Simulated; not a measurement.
# B4Gd2, r2SCAN +U: a self-consistent calculation at fixed positions

Program: an electronic-structure code (development build), plane waves with its own PAW datasets. The cell matches entry 1510702 of the Crystallography Open Database, at 0.967 times its volume per atom.

## Input

Lengths are in Å, energies in eV and positions fractional. Keys for the starting density, mixing and convergence are left out.

```yaml
crystal:
  lattice:
    - [1.63882293, 2.83852042, 0.0]
    - [-1.63882293, 2.83852042, 3.8916483]
    - [3.27764586, 0.0, 3.8916483]
  atoms:
    - { symbol: B, position: [0.25, 0.4167, 0.0833] }
    - { symbol: B, position: [0.75, 0.9167, 0.5833] }
    - { symbol: B, position: [0.24995, 0.08335, 0.41665] }
    - { symbol: B, position: [0.74995, 0.58335, 0.91665] }
    - { symbol: Gd, position: [0.0, 0.0, 0.0] }
    - { symbol: Gd, position: [0.5, 0.5, 0.5] }
kpoints:
  mp_grid: { grid: [6, 4, 4], shift: [0.0, 0.5, 0.5] }
magnetization:
  spin_polarized: true
scf:
  occupations: { method: cold, width: 0.261 }
hamiltonian:
  pseudopotentials: { kind: paw }
  xc: r2scan
  hubbard:
    projectors: all-electron-ortho-atomic
    sites: [{ species: Gd, l: f, u: 7.79, j: 0.52 }]
basis:
  ecutwfc: 500
```

## Result

- Free energy: -19321.3819 eV per cell, -3220.2303 eV per atom (its zero depends on the PAW datasets)
- Energy extrapolated to zero smearing: -19321.3805 eV per cell
- Valence electrons: 48
- k-points at the start of the run: 48 (the crystal's symmetry wasn't imposed)
- Spin: collinear
- Total spin moment of the cell: about 14.9 μB

Electrons near each atom are the smooth valence density's integral over a sphere (radii in Å: B 1.15, Gd 1.40). The spheres may overlap, only waves up to 11 Å⁻¹ are summed, and the values aren't ionic charges. The spin moments are the program's own, from other spheres that don't overlap.

| Atom | Electrons | Spin moment, μB |
|---|---|---|
| B 1 | 3.01 | -0.02 |
| B 2 | 3.01 | -0.02 |
| B 3 | 3.01 | -0.02 |
| B 4 | 3.01 | -0.02 |
| Gd 5 | 15.98 | 7.12 |
| Gd 6 | 15.98 | 7.12 |

Long-wave Fourier components of the smooth valence density, as its integral over the cell times exp(-iG·r), in electrons:

| h k l | d, Å | Re | Im |
|---|---|---|---|
| 0 1 1 | 3.892 | 17.5 | 0.00 |
| 0 1 -1 | 2.838 | 17.2 | 0.00 |
| 1 0 1 | 2.838 | 17.2 | 0.00 |
| 1 1 0 | 2.838 | 17.2 | 0.00 |
| 0 2 0 | 2.293 | 17.3 | 0.00 |
| 1 -1 0 | 2.293 | 17.3 | 0.00 |
| 0 0 2 | 2.293 | 17.3 | 0.00 |
| 1 1 2 | 2.293 | 17.3 | 0.00 |
| 1 0 -1 | 2.293 | 17.3 | 0.00 |
| 1 2 1 | 2.293 | 17.3 | 0.00 |
| 0 2 2 | 1.946 | 13.9 | 0.00 |
| 1 -1 2 | 1.639 | 9.21 | 0.00 |
| 1 2 -1 | 1.639 | 9.21 | 0.00 |
| 2 1 1 | 1.639 | 9.21 | 0.00 |

This state isn't known to be the ground state.
